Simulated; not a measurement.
# ZrI3, r2SCAN: a self-consistent calculation at fixed positions

Program: an electronic-structure code (development build), plane waves with its own PAW datasets. The cell is a known structure type with other elements put in, at an estimated volume. It was generated, and needn't be a real material.

## Input

Lengths are in Å, energies in eV and positions fractional. Keys for the starting density, mixing and convergence are left out.

```yaml
crystal:
  lattice:
    - [0.0, 5.070319, 0.0]
    - [5.070319, 0.0, 0.0]
    - [2.535159, 2.535159, -5.572754]
  atoms:
    - { symbol: Zr, position: [0.0, 0.0, 0.0] }
    - { symbol: I, position: [0.5, 0.5, 0.0] }
    - { symbol: I, position: [0.75, 0.25, 0.5] }
    - { symbol: I, position: [0.25, 0.75, 0.5] }
kpoints:
  mp_grid: { grid: [4, 4, 3], shift: [0.5, 0.5, 0.5] }
magnetization:
  spin_polarized: false
scf:
  occupations: { method: gaussian, width: 0.0167 }
  lower_state_search: "off"
hamiltonian:
  pseudopotentials: { kind: paw }
  xc: r2scan
basis:
  ecutwfc: 500
```

## Result

- Free energy: -26778.1061 eV per cell, -6694.5265 eV per atom (its zero depends on the PAW datasets)
- Energy extrapolated to zero smearing: -26778.1058 eV per cell
- Valence electrons: 63
- k-points at the start of the run: 16
- Spin: not polarised

Electrons near each atom are the smooth valence density's integral over a sphere (radii in Å: Zr 1.40, I 1.40). The spheres may overlap, only waves up to 11 Å⁻¹ are summed, and the values aren't ionic charges.

| Atom | Electrons |
|---|---|
| Zr 1 | 9.48 |
| I 2 | 15.03 |
| I 3 | 15.04 |
| I 4 | 15.04 |

Long-wave Fourier components of the smooth valence density, as the integral over the cell of the density times exp(-iG·r), in electrons:

| h k l | d, Å | Re | Im |
|---|---|---|---|
| 0 0 1 | 5.573 | -5.34 | 0.00 |
| 0 1 0 | 4.615 | -5.14 | 0.00 |
| 0 1 1 | 4.615 | -5.15 | 0.00 |
| 1 0 0 | 4.615 | -5.14 | 0.00 |
| 1 0 1 | 4.615 | -5.15 | 0.00 |
| 1 1 1 | 3.585 | -4.76 | 0.00 |
| 1 -1 0 | 3.585 | -4.76 | 0.00 |
| 1 1 0 | 3.015 | 36.2 | 0.00 |
| 1 -1 1 | 3.015 | 36.2 | 0.00 |
| 1 -1 -1 | 3.015 | 36.2 | 0.00 |
| 1 1 2 | 3.015 | 36.2 | 0.00 |
| 0 1 -1 | 2.997 | -4.30 | 0.00 |
| 1 0 2 | 2.997 | -4.30 | 0.00 |
| 0 1 2 | 2.997 | -4.30 | 0.00 |

This state isn't known to be the ground state.
